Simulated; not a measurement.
# O4S2Pr4, PBE: a self-consistent calculation at fixed positions

Program: an electronic-structure code (development build), plane waves with its own PAW datasets. The cell is a known structure type with other elements put in, then strained and with its atoms displaced. It was generated, and needn't be a real material.

## Input

Lengths are in Å, energies in eV and positions fractional. Keys for the starting density, mixing and convergence are left out.

```yaml
crystal:
  lattice:
    - [1.943403, 3.383005, -0.000335]
    - [-1.941467, 3.381887, -0.001021]
    - [0.002441, -0.002785, 13.83656]
  atoms:
    - { symbol: O, position: [0.328702, 0.3333, 0.068649] }
    - { symbol: O, position: [0.665449, 0.684529, 0.570313] }
    - { symbol: O, position: [0.31908, 0.345944, 0.430645] }
    - { symbol: O, position: [0.667086, 0.669018, 0.930816] }
    - { symbol: S, position: [0.99809, 0.992052, 0.254416] }
    - { symbol: S, position: [0.000257, 0.01437, 0.751724] }
    - { symbol: Pr, position: [0.327364, 0.338344, 0.892931] }
    - { symbol: Pr, position: [0.670386, 0.662723, 0.387917] }
    - { symbol: Pr, position: [0.359341, 0.312279, 0.604336] }
    - { symbol: Pr, position: [0.677315, 0.655948, 0.102971] }
kpoints:
  mp_grid: { grid: [5, 5, 2], shift: [0.5, 0.5, 0.0] }
magnetization:
  spin_polarized: false
scf:
  occupations: { method: fermi_dirac }
  lower_state_search: "off"
hamiltonian:
  pseudopotentials: { kind: paw }
  xc: pbe
basis:
  ecutwfc: 420
```

## Result

- Free energy: -31830.3506 eV per cell, -3183.0351 eV per atom (its zero depends on the PAW datasets)
- Energy extrapolated to zero smearing: -31829.5630 eV per cell
- Valence electrons: 88
- k-points at the start of the run: 26
- Spin: not polarised

Electrons near each atom are the smooth valence density's integral over a sphere (radii in Å: O 0.95, S 1.32, Pr 1.40). The spheres may overlap, only waves up to 11 Å⁻¹ are summed, and the values aren't ionic charges.

| Atom | Electrons |
|---|---|
| O 1 | 5.71 |
| O 2 | 5.70 |
| O 3 | 5.69 |
| O 4 | 5.71 |
| S 5 | 5.38 |
| S 6 | 5.36 |
| Pr 7 | 10.51 |
| Pr 8 | 10.50 |
| Pr 9 | 10.53 |
| Pr 10 | 10.52 |

Long-wave Fourier components of the smooth valence density, as its integral over the cell times exp(-iG·r), in electrons:

| h k l | d, Å | Re | Im |
|---|---|---|---|
| 0 0 1 | 13.837 | 0.24 | -0.16 |
| 0 0 2 | 6.918 | 14.1 | 0.75 |
| 0 0 3 | 4.612 | 1.35 | 0.32 |
| 0 0 4 | 3.459 | -20.7 | -2.33 |
| 1 1 0 | 3.382 | -17.0 | 0.20 |
| 1 0 0 | 3.370 | -16.0 | 0.52 |
| 0 1 0 | 3.368 | -16.1 | -0.22 |
| 1 1 -1 | 3.286 | 6.29 | -0.58 |
| 1 1 1 | 3.285 | -6.40 | -0.65 |
| 1 0 1 | 3.274 | 7.07 | -0.93 |
| 1 0 -1 | 3.274 | -5.66 | 0.83 |
| 0 1 -1 | 3.273 | -8.07 | -0.93 |
| 0 1 1 | 3.272 | 5.78 | 1.17 |
| 1 1 -2 | 3.039 | -14.7 | 0.24 |

This state isn't known to be the ground state.
